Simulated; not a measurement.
# LuS2Rb, r2SCAN: a self-consistent calculation at fixed positions

Program: an electronic-structure code (development build), plane waves with its own PAW datasets. The cell matches entry 4030790 of the Crystallography Open Database, at 1.044 times its volume per atom.

## Input

Lengths are in Å, energies in eV and positions fractional. Keys for the starting density, mixing and convergence are left out.

```yaml
crystal:
  lattice:
    - [2.02463984, 1.16892386, 7.72383611]
    - [-2.02463984, 1.16892386, 7.72383611]
    - [0.0, -2.33784772, 7.72383611]
  atoms:
    - { symbol: Lu, position: [0.5, 0.5, 0.5] }
    - { symbol: S, position: [0.2303, 0.2303, 0.2303] }
    - { symbol: S, position: [0.7697, 0.7697, 0.7697] }
    - { symbol: Rb, position: [0.0, 0.0, 0.0] }
kpoints:
  mp_grid: { grid: [5, 5, 5], shift: [0.0, 0.0, 0.0] }
magnetization:
  spin_polarized: false
scf:
  occupations: { method: fermi_dirac }
  lower_state_search: "off"
hamiltonian:
  pseudopotentials: { kind: paw }
  xc: r2scan
basis:
  ecutwfc: 500
```

## Result

- Free energy: -19841.7148 eV per cell, -4960.4287 eV per atom (its zero depends on the PAW datasets)
- Energy extrapolated to zero smearing: -19841.7148 eV per cell
- Valence electrons: 46
- k-points at the start of the run: 19
- Spin: not polarised

Electrons near each atom are the smooth valence density's integral over a sphere (radii in Å: Lu 1.40, S 1.32, Rb 1.40). The spheres may overlap, only waves up to 11 Å⁻¹ are summed, and the values aren't ionic charges.

| Atom | Electrons |
|---|---|
| Lu 1 | 22.72 |
| S 2 | 5.39 |
| S 3 | 5.39 |
| Rb 4 | 7.48 |

Long-wave Fourier components of the smooth valence density, as its integral over the cell times exp(-iG·r), in electrons:

| h k l | d, Å | Re | Im |
|---|---|---|---|
| 1 1 1 | 7.724 | -19.4 | 0.00 |
| 2 2 2 | 3.862 | 19.1 | 0.00 |
| 0 0 1 | 3.467 | -12.7 | 0.00 |
| 1 0 0 | 3.467 | -12.7 | 0.00 |
| 0 1 0 | 3.467 | -12.7 | 0.00 |
| 1 0 1 | 3.356 | 16.7 | 0.00 |
| 0 1 1 | 3.356 | 16.7 | 0.00 |
| 1 1 0 | 3.356 | 16.7 | 0.00 |
| 1 1 2 | 3.000 | 26.1 | 0.00 |
| 2 1 1 | 3.000 | 26.1 | 0.00 |
| 1 2 1 | 3.000 | 26.1 | 0.00 |
| 2 1 2 | 2.796 | -9.94 | 0.00 |
| 1 2 2 | 2.796 | -9.94 | 0.00 |
| 2 2 1 | 2.796 | -9.94 | 0.00 |

This state isn't known to be the ground state.
